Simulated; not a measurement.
# Fe2Ga2O6, r2SCAN: a self-consistent calculation at fixed positions

Program: an electronic-structure code (development build), plane waves with its own PAW datasets. The cell is a known structure type with other elements put in, at an estimated volume. It was generated, and needn't be a real material. It carries a charge of +1 e.

## Input

Lengths are in Å, energies in eV and positions fractional. Keys for the starting density, mixing and convergence are left out.

```yaml
crystal:
  lattice:
    - [2.59324956, 4.49163545, 0.0]
    - [-2.59324956, 4.49163545, 0.0]
    - [-2.59324956, 1.49720849, 4.78568778]
  atoms:
    - { symbol: Fe, position: [0.35537, 0.28926, 0.06611], spin: 4.0 }
    - { symbol: Fe, position: [0.64463, 0.71074, 0.93389], spin: 4.0 }
    - { symbol: Ga, position: [0.1464, 0.7072, 0.4392] }
    - { symbol: Ga, position: [0.8536, 0.2928, 0.5608] }
    - { symbol: O, position: [0.56249, 0.21577, 0.73518] }
    - { symbol: O, position: [0.22174, 0.82731, 0.73518] }
    - { symbol: O, position: [0.95095, 0.48656, 0.73518] }
    - { symbol: O, position: [0.43751, 0.78423, 0.26482] }
    - { symbol: O, position: [0.77826, 0.17269, 0.26482] }
    - { symbol: O, position: [0.04905, 0.51344, 0.26482] }
kpoints:
  mp_grid: { grid: [4, 5, 4], shift: [0.0, 0.5, 0.5] }
magnetization:
  spin_polarized: true
scf:
  occupations: { method: fermi_dirac }
hamiltonian:
  pseudopotentials: { kind: paw }
  xc: r2scan
total_charge: 1
basis:
  ecutwfc: 500
```

## Result

- Free energy: -19972.7668 eV per cell, -1997.2767 eV per atom (its zero depends on the PAW datasets)
- Energy extrapolated to zero smearing: -19972.6869 eV per cell
- Valence electrons: 93
- k-points at the start of the run: 40
- Spin: collinear
- Total spin moment of the cell: about 9.0 μB

Electrons near each atom are the smooth valence density's integral over a sphere (radii in Å: Fe 1.40, Ga 1.40, O 0.95). The spheres may overlap, only waves up to 11 Å⁻¹ are summed, and the values aren't ionic charges. The spin moments are the program's own, from other spheres that don't overlap.

| Atom | Electrons | Spin moment, μB |
|---|---|---|
| Fe 1 | 14.90 | 3.91 |
| Fe 2 | 14.90 | 3.91 |
| Ga 3 | 12.69 | 0.01 |
| Ga 4 | 12.69 | 0.01 |
| O 5 | 5.64 | 0.11 |
| O 6 | 5.65 | 0.11 |
| O 7 | 5.65 | 0.10 |
| O 8 | 5.64 | 0.11 |
| O 9 | 5.65 | 0.11 |
| O 10 | 5.65 | 0.10 |

Long-wave Fourier components of the smooth valence density, as the integral over the cell of the density times exp(-iG·r), in electrons:

| h k l | d, Å | Re | Im |
|---|---|---|---|
| 0 0 1 | 4.786 | 1.48 | 0.00 |
| 1 0 0 | 4.287 | -1.10 | 0.00 |
| 0 1 1 | 4.287 | -1.11 | 0.00 |
| 1 1 0 | 4.287 | -1.10 | 0.00 |
| 1 0 -1 | 3.808 | -14.5 | 0.00 |
| 0 1 0 | 3.808 | -14.5 | 0.00 |
| 1 1 1 | 3.808 | -14.5 | 0.00 |
| 1 0 1 | 2.804 | -31.2 | 0.00 |
| 0 1 2 | 2.804 | -31.2 | 0.00 |
| 1 1 -1 | 2.804 | -31.2 | 0.00 |
| 1 -1 -1 | 2.593 | 25.4 | 0.00 |
| 2 1 0 | 2.593 | 25.4 | 0.00 |
| 1 2 1 | 2.593 | 25.4 | 0.00 |
| 0 1 -1 | 2.419 | 0.36 | 0.00 |

This state isn't known to be the ground state.
